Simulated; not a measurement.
# Ge2Al4S8Ba2, r2SCAN: a self-consistent calculation at fixed positions

Program: an electronic-structure code (development build), plane waves with its own PAW datasets. The cell is a slab in vacuum. It was generated, and needn't be a real material.

## Input

Lengths are in Å, energies in eV and positions fractional. Keys for the starting density, mixing and convergence are left out.

```yaml
crystal:
  lattice:
    - [6.248796, 0.0, 0.0]
    - [-2.72648, -5.318168, 0.0]
    - [0.0, 0.0, 25.93045383]
  atoms:
    - { symbol: Ge, position: [0.871434, 0.134398, 0.47356808] }
    - { symbol: Ge, position: [0.269412, 0.644298, 0.66580338] }
    - { symbol: Al, position: [0.764529, 0.210415, 0.32779989] }
    - { symbol: Al, position: [0.22746, 0.769739, 0.51620413] }
    - { symbol: Al, position: [0.472331, 0.487176, 0.41664983] }
    - { symbol: Al, position: [0.93668, 0.045859, 0.61989962] }
    - { symbol: S, position: [0.639468, 0.751577, 0.33387653] }
    - { symbol: S, position: [0.025554, 0.280787, 0.53801758] }
    - { symbol: S, position: [0.834873, 0.736646, 0.47421821] }
    - { symbol: S, position: [0.236753, 0.274156, 0.67220011] }
    - { symbol: S, position: [0.500321, 0.080188, 0.4624213] }
    - { symbol: S, position: [0.89854, 0.676737, 0.660687] }
    - { symbol: S, position: [0.058757, 0.301857, 0.40344312] }
    - { symbol: S, position: [0.465036, 0.864562, 0.59578512] }
    - { symbol: Ba, position: [0.161045, 0.852006, 0.37707593] }
    - { symbol: Ba, position: [0.547601, 0.41283, 0.57230794] }
kpoints:
  mp_grid: { grid: [3, 4, 1], shift: [0.5, 0.5, 0.0] }
magnetization:
  spin_polarized: false
scf:
  occupations: { method: fermi_dirac }
  lower_state_search: "off"
hamiltonian:
  pseudopotentials: { kind: paw }
  xc: r2scan
efield:
  axis: 3
  dipole_correction: true
basis:
  ecutwfc: 500
```

## Result

- Free energy: -29950.9824 eV per cell, -1871.9364 eV per atom (its zero depends on the PAW datasets)
- Energy extrapolated to zero smearing: -29950.8904 eV per cell
- Valence electrons: 108
- k-points at the start of the run: 6
- Spin: not polarised

Electrons near each atom are the smooth valence density's integral over a sphere (radii in Å: Ge 1.40, Al 1.40, S 1.32, Ba 1.40). The spheres may overlap, only waves up to 11 Å⁻¹ are summed, and the values aren't ionic charges.

| Atom | Electrons |
|---|---|
| Ge 1 | 13.87 |
| Ge 2 | 13.14 |
| Al 3 | 1.77 |
| Al 4 | 2.03 |
| Al 5 | 1.93 |
| Al 6 | 2.10 |
| S 7 | 5.24 |
| S 8 | 5.75 |
| S 9 | 5.42 |
| S 10 | 5.51 |
| S 11 | 5.51 |
| S 12 | 5.32 |
| S 13 | 5.59 |
| S 14 | 5.46 |
| Ba 15 | 7.38 |
| Ba 16 | 7.40 |

Long-wave Fourier components of the smooth valence density, as its integral over the cell times exp(-iG·r), in electrons:

| h k l | d, Å | Re | Im |
|---|---|---|---|
| 0 0 1 | 25.930 | -81.5 | 9.60 |
| 0 0 2 | 12.965 | 25.9 | -7.21 |
| 0 0 3 | 8.643 | 13.2 | -6.17 |
| 0 0 4 | 6.483 | -13.2 | 17.7 |
| 1 0 0 | 5.561 | 7.30 | -4.23 |
| 1 0 1 | 5.437 | 6.74 | -5.01 |
| 1 0 -1 | 5.437 | -20.4 | 1.52 |
| 0 1 0 | 5.318 | 0.85 | 3.34 |
| 1 -1 0 | 5.210 | -2.76 | 17.1 |
| 0 1 1 | 5.210 | -9.00 | -9.07 |
| 0 1 -1 | 5.210 | 0.03 | 15.2 |
| 0 0 5 | 5.186 | -8.59 | -16.6 |
| 1 0 2 | 5.110 | -6.56 | 22.1 |
| 1 0 -2 | 5.110 | 18.3 | 5.99 |

This state isn't known to be the ground state.
